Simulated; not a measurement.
# Cd2Bi2Sr, a composed functional: a self-consistent calculation at fixed positions

Program: an electronic-structure code (development build), plane waves with its own PAW datasets. The cell is a known structure type with other elements put in, then strained and with its atoms displaced. It was generated, and needn't be a real material.

## Input

Lengths are in Å, energies in eV and positions fractional. Keys for the starting density, mixing and convergence are left out.

```yaml
crystal:
  lattice:
    - [2.546955, 4.399575, 0.000139]
    - [-2.549101, 4.400815, -0.007816]
    - [0.012916, -0.007197, 8.25843]
  atoms:
    - { symbol: Cd, position: [0.310599, 0.334497, 0.639246] }
    - { symbol: Cd, position: [0.681523, 0.676576, 0.39365] }
    - { symbol: Bi, position: [0.332974, 0.336529, 0.255269] }
    - { symbol: Bi, position: [0.699665, 0.619392, 0.76644] }
    - { symbol: Sr, position: [0.035017, 0.990253, 0.991135] }
kpoints:
  mp_grid: { grid: [3, 3, 1], shift: [0, 0, 0] }
magnetization:
  spin_polarized: false
scf:
  occupations: { method: fermi_dirac }
hamiltonian:
  pseudopotentials: { kind: paw }
  xc:
    exchange: pbe
    correlation: pbe
    exx: { coeff: 0.226, omega: 0.311 }
basis:
  ecutwfc: 420
```

## Result

The hybrid ran on the mesh above. Its free energy and density were then corrected to a 4×4×2 mesh, by adding the change that a PBE run showed between the two meshes.

- Free energy: -44863.6944 eV per cell, -8972.7389 eV per atom (its zero depends on the PAW datasets)
- Valence electrons: 80
- k-points at the start of the run: 5
- Spin: not polarised

Electrons near each atom are the smooth valence density's integral over a sphere (radii in Å: Cd 1.40, Bi 1.40, Sr 1.40). The spheres may overlap, only waves up to 11 Å⁻¹ are summed, and the values aren't ionic charges.

| Atom | Electrons |
|---|---|
| Cd 1 | 18.60 |
| Cd 2 | 18.57 |
| Bi 3 | 12.87 |
| Bi 4 | 12.94 |
| Sr 5 | 7.95 |

Long-wave Fourier components of the smooth valence density, as its integral over the cell times exp(-iG·r), in electrons:

| h k l | d, Å | Re | Im |
|---|---|---|---|
| 0 0 1 | 8.258 | -17.2 | 3.17 |
| 0 1 0 | 4.411 | -22.7 | -0.98 |
| 1 0 0 | 4.409 | -15.4 | -0.79 |
| 1 1 0 | 4.400 | -23.8 | -1.21 |
| 0 0 2 | 4.129 | -13.7 | 3.39 |
| 0 1 -1 | 3.897 | 12.2 | 2.56 |
| 1 0 1 | 3.892 | 16.0 | -0.05 |
| 1 0 -1 | 3.886 | 12.7 | -3.63 |
| 1 1 -1 | 3.886 | 18.2 | -0.30 |
| 0 1 1 | 3.885 | 19.2 | -4.52 |
| 1 1 1 | 3.881 | 20.2 | -0.82 |
| 0 1 -2 | 3.020 | 38.1 | 6.71 |
| 1 0 2 | 3.017 | -14.8 | 2.75 |
| 1 1 -2 | 3.014 | -10.6 | -4.41 |

This state isn't known to be the ground state.
